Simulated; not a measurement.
# ZrRb2Cl6, r2SCAN: a self-consistent calculation at fixed positions

Program: an electronic-structure code (development build), plane waves with its own PAW datasets. The cell is a known structure type with other elements put in, at an estimated volume, with no exact symmetry. It was generated, and needn't be a real material.

## Input

Lengths are in Å, energies in eV and positions fractional. Keys for the starting density, mixing and convergence are left out.

```yaml
crystal:
  lattice:
    - [-0.00325403, 5.12154561, 5.10547004]
    - [5.08357138, 0.0093253, 5.09289072]
    - [5.08406375, 5.10945767, 0.00883392]
  atoms:
    - { symbol: Zr, position: [0.011358, 0.013339, 0.998336] }
    - { symbol: Rb, position: [0.270421, 0.244524, 0.243503] }
    - { symbol: Rb, position: [0.746991, 0.752325, 0.775696] }
    - { symbol: Cl, position: [0.746045, 0.242942, 0.248847] }
    - { symbol: Cl, position: [0.249066, 0.766102, 0.255618] }
    - { symbol: Cl, position: [0.268532, 0.720459, 0.813] }
    - { symbol: Cl, position: [0.781841, 0.216407, 0.758271] }
    - { symbol: Cl, position: [0.251712, 0.254137, 0.750717] }
    - { symbol: Cl, position: [0.770737, 0.762466, 0.224971] }
kpoints:
  mp_grid: { grid: [3, 3, 3], shift: [0.5, 0.0, 0.5] }
magnetization:
  spin_polarized: false
scf:
  occupations: { method: fermi_dirac, width: 0.0188 }
  lower_state_search: "off"
hamiltonian:
  pseudopotentials: { kind: paw }
  xc: r2scan
basis:
  ecutwfc: 500
```

## Result

- Free energy: -17272.4993 eV per cell, -1919.1666 eV per atom (its zero depends on the PAW datasets)
- Energy extrapolated to zero smearing: -17272.4993 eV per cell
- Valence electrons: 72
- k-points at the start of the run: 14
- Spin: not polarised

Electrons near each atom are the smooth valence density's integral over a sphere (radii in Å: Zr 1.40, Rb 1.40, Cl 1.28). The spheres may overlap, only waves up to 11 Å⁻¹ are summed, and the values aren't ionic charges.

| Atom | Electrons |
|---|---|
| Zr 1 | 9.95 |
| Rb 2 | 7.44 |
| Rb 3 | 7.44 |
| Cl 4 | 6.26 |
| Cl 5 | 6.25 |
| Cl 6 | 6.27 |
| Cl 7 | 6.28 |
| Cl 8 | 6.26 |
| Cl 9 | 6.26 |

Long-wave Fourier components of the smooth valence density, as the integral over the cell of the density times exp(-iG·r), in electrons:

| h k l | d, Å | Re | Im |
|---|---|---|---|
| 1 0 0 | 5.896 | 9.44 | -0.76 |
| 1 1 1 | 5.891 | 10.5 | -1.49 |
| 0 0 1 | 5.878 | 14.2 | -0.45 |
| 0 1 0 | 5.877 | 11.0 | -0.68 |
| 1 0 1 | 5.111 | 6.48 | 0.03 |
| 1 1 0 | 5.095 | 6.93 | 0.89 |
| 0 1 1 | 5.085 | 7.02 | 1.28 |
| 2 1 1 | 3.616 | 7.78 | -1.92 |
| 1 -1 0 | 3.606 | 8.79 | 1.97 |
| 1 1 2 | 3.604 | 9.17 | 1.35 |
| 0 1 -1 | 3.601 | 7.78 | 2.89 |
| 1 0 -1 | 3.601 | 8.41 | -0.99 |
| 1 2 1 | 3.598 | 7.95 | -1.87 |
| 2 0 1 | 3.084 | 2.64 | 0.24 |

This state isn't known to be the ground state.
